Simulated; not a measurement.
# ZnF6Ga, r2SCAN: a self-consistent calculation at fixed positions

Program: an electronic-structure code (development build), plane waves with its own PAW datasets. The cell is a known structure type with other elements put in, then strained and with its atoms displaced. It was generated, and needn't be a real material.

## Input

Lengths are in Å, energies in eV and positions fractional. Keys for the starting density, mixing and convergence are left out.

```yaml
crystal:
  lattice:
    - [5.212945, 0.00436, -0.000914]
    - [-2.602696, 4.508044, 0.007163]
    - [-2.60602, 1.508057, 4.601028]
  atoms:
    - { symbol: Zn, position: [0.50918, 0.521028, 0.474606] }
    - { symbol: F, position: [0.397507, 0.959428, 0.268814] }
    - { symbol: F, position: [0.026001, 0.195691, 0.25827] }
    - { symbol: F, position: [0.810374, 0.55257, 0.266006] }
    - { symbol: F, position: [0.597385, 0.016335, 0.77089] }
    - { symbol: F, position: [0.973253, 0.787334, 0.753074] }
    - { symbol: F, position: [0.18758, 0.424224, 0.75603] }
    - { symbol: Ga, position: [0.023261, 0.00602, 0.002665] }
kpoints:
  mp_grid: { grid: [4, 4, 4], shift: [0.5, 0.5, 0.5] }
magnetization:
  spin_polarized: false
scf:
  occupations: { method: fermi_dirac, width: 0.0712 }
  lower_state_search: "off"
hamiltonian:
  pseudopotentials: { kind: paw }
  xc: r2scan
basis:
  ecutwfc: 500
```

## Result

- Free energy: -11972.7778 eV per cell, -1496.5972 eV per atom (its zero depends on the PAW datasets)
- Energy extrapolated to zero smearing: -11972.6955 eV per cell
- Valence electrons: 67
- k-points at the start of the run: 32
- Spin: not polarised

Electrons near each atom are the smooth valence density's integral over a sphere (radii in Å: Zn 1.40, F 0.96, Ga 1.40). The spheres may overlap, only waves up to 11 Å⁻¹ are summed, and the values aren't ionic charges.

| Atom | Electrons |
|---|---|
| Zn 1 | 10.47 |
| F 2 | 6.69 |
| F 3 | 6.61 |
| F 4 | 6.59 |
| F 5 | 6.62 |
| F 6 | 6.62 |
| F 7 | 6.62 |
| Ga 8 | 12.45 |

Long-wave Fourier components of the smooth valence density, as its integral over the cell times exp(-iG·r), in electrons:

| h k l | d, Å | Re | Im |
|---|---|---|---|
| 0 0 1 | 4.598 | 0.36 | -1.70 |
| 1 0 0 | 4.294 | 7.58 | -1.04 |
| 1 -1 -1 | 4.289 | 7.26 | 0.43 |
| 0 1 0 | 4.283 | 5.21 | 1.16 |
| 0 1 1 | 3.780 | 14.5 | -0.60 |
| 1 0 -1 | 3.777 | 16.1 | -3.05 |
| 1 -1 0 | 3.772 | 13.4 | -0.01 |
| 1 0 1 | 2.743 | 17.7 | -0.39 |
| 1 -1 -2 | 2.742 | 20.4 | -0.95 |
| 0 1 -1 | 2.736 | 20.5 | -2.47 |
| 1 1 0 | 2.607 | 2.99 | -4.14 |
| 2 -1 -1 | 2.607 | 1.99 | -3.63 |
| 1 -2 -1 | 2.603 | 3.03 | 0.95 |
| 0 1 2 | 2.357 | -2.47 | -0.88 |

This state isn't known to be the ground state.
